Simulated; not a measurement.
# Yb2Ge4Al4, PBE: a self-consistent calculation at fixed positions

Program: an electronic-structure code (development build), plane waves with its own PAW datasets. The cell matches entry 1519095 of the Crystallography Open Database, at 0.994 times its volume per atom.

## Input

Lengths are in Å, energies in eV and positions fractional. Keys for the starting density, mixing and convergence are left out.

```yaml
crystal:
  lattice:
    - [4.17043654, 0.0, 0.0]
    - [-2.08521827, 3.61170382, 0.0]
    - [0.0, 0.0, 14.10902889]
  atoms:
    - { symbol: Yb, position: [0.0, 0.0, 0.0] }
    - { symbol: Yb, position: [0.0, 0.0, 0.5] }
    - { symbol: Ge, position: [0.33333, 0.66667, 0.12925] }
    - { symbol: Ge, position: [0.33333, 0.66667, 0.62925] }
    - { symbol: Ge, position: [0.66667, 0.33333, 0.37075] }
    - { symbol: Ge, position: [0.66667, 0.33333, 0.87075] }
    - { symbol: Al, position: [0.33333, 0.66667, 0.31615] }
    - { symbol: Al, position: [0.33333, 0.66667, 0.81615] }
    - { symbol: Al, position: [0.66667, 0.33333, 0.18385] }
    - { symbol: Al, position: [0.66667, 0.33333, 0.68385] }
kpoints:
  mp_grid: { grid: [5, 5, 2], shift: [0.0, 0.0, 0.0] }
magnetization:
  spin_polarized: true
scf:
  occupations: { method: fermi_dirac }
hamiltonian:
  pseudopotentials: { kind: paw }
  xc: pbe
basis:
  ecutwfc: 420
```

## Result

- Free energy: -46923.9768 eV per cell, -4692.3977 eV per atom (its zero depends on the PAW datasets)
- Energy extrapolated to zero smearing: -46923.8585 eV per cell
- Valence electrons: 116
- k-points at the start of the run: 10
- Spin: collinear, with every site's spin moment under 0.01 μB

Electrons near each atom are the smooth valence density's integral over a sphere (radii in Å: Yb 1.40, Ge 1.40, Al 1.40). The spheres may overlap, only waves up to 11 Å⁻¹ are summed, and the values aren't ionic charges.

| Atom | Electrons |
|---|---|
| Yb 1 | 22.03 |
| Yb 2 | 22.03 |
| Ge 3 | 13.20 |
| Ge 4 | 13.20 |
| Ge 5 | 13.20 |
| Ge 6 | 13.20 |
| Al 7 | 2.19 |
| Al 8 | 2.19 |
| Al 9 | 2.19 |
| Al 10 | 2.19 |

Long-wave Fourier components of the smooth valence density, as its integral over the cell times exp(-iG·r), in electrons:

| h k l | d, Å | Re | Im |
|---|---|---|---|
| 0 0 2 | 7.054 | 35.2 | 0.00 |
| 1 0 0 | 3.612 | 12.9 | 0.00 |
| 0 1 0 | 3.612 | 12.9 | 0.00 |
| 1 -1 0 | 3.612 | 12.9 | 0.00 |
| 0 0 4 | 3.527 | -6.78 | 0.00 |
| 1 0 2 | 3.215 | 2.71 | 0.00 |
| 1 0 -2 | 3.215 | 69.4 | 0.00 |
| 0 1 2 | 3.215 | 69.4 | 0.00 |
| 0 1 -2 | 3.215 | 2.71 | 0.00 |
| 1 -1 2 | 3.215 | 69.4 | 0.00 |
| 1 -1 -2 | 3.215 | 2.71 | 0.00 |
| 0 1 4 | 2.523 | 43.9 | 0.00 |
| 0 1 -4 | 2.523 | 49.4 | 0.00 |
| 1 0 4 | 2.523 | 49.4 | 0.00 |

This state isn't known to be the ground state.
